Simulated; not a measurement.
# P2, RPBE: a self-consistent calculation at fixed positions

Program: an electronic-structure code (development build), plane waves with its own PAW datasets. The system is an isolated atom, molecule or cluster in a periodic box.

## Input

Lengths are in Å, energies in eV and positions fractional. Keys for the starting density, mixing and convergence are left out.

```yaml
crystal:
  lattice:
    - [12.143228, 0.0, 0.0]
    - [0.0, 12.143228, 0.0]
    - [0.0, 0.0, 12.143228]
  atoms:
    - { symbol: P, position: [0.5, 0.5, 0.404460024], spin: 1.0 }
    - { symbol: P, position: [0.5, 0.5, 0.595539976], spin: 1.0 }
kpoints:
  mp_grid: { grid: [1, 1, 1], shift: [0.0, 0.0, 0.0] }
magnetization:
  spin_polarized: true
scf:
  occupations: { method: fermi_dirac }
hamiltonian:
  pseudopotentials: { kind: paw }
  xc: rpbe
basis:
  ecutwfc: 420
```

## Result

- Free energy: -1514.9937 eV per cell, -757.4969 eV per atom (its zero depends on the PAW datasets)
- Energy extrapolated to zero smearing: -1514.9936 eV per cell
- Valence electrons: 10
- k-points at the start of the run: 1
- Spin: collinear, with every site's spin moment under 0.01 μB

Electrons near each atom are the smooth valence density's integral over a sphere (radii in Å: P 1.39). The spheres may overlap, only waves up to 11 Å⁻¹ are summed, and the values aren't ionic charges.

| Atom | Electrons |
|---|---|
| P 1 | 3.94 |
| P 2 | 3.94 |

Long-wave Fourier components of the smooth valence density, as its integral over the cell times exp(-iG·r), in electrons:

| h k l | d, Å | Re | Im |
|---|---|---|---|
| 0 0 1 | 12.143 | -7.76 | 0.00 |
| 0 1 0 | 12.143 | -9.33 | 0.00 |
| 1 0 0 | 12.143 | -9.33 | 0.00 |
| 0 1 1 | 8.587 | 7.24 | 0.00 |
| 0 1 -1 | 8.587 | 7.24 | 0.00 |
| 1 0 1 | 8.587 | 7.24 | 0.00 |
| 1 0 -1 | 8.587 | 7.24 | 0.00 |
| 1 1 0 | 8.587 | 8.71 | 0.00 |
| 1 -1 0 | 8.587 | 8.71 | 0.00 |
| 1 1 1 | 7.011 | -6.76 | 0.00 |
| 1 1 -1 | 7.011 | -6.76 | 0.00 |
| 1 -1 1 | 7.011 | -6.76 | 0.00 |
| 1 -1 -1 | 7.011 | -6.76 | 0.00 |
| 0 0 2 | 6.072 | 2.95 | 0.00 |

A later search on this cell and these settings reached a state 10 meV per atom lower, so the state above isn't the ground state.
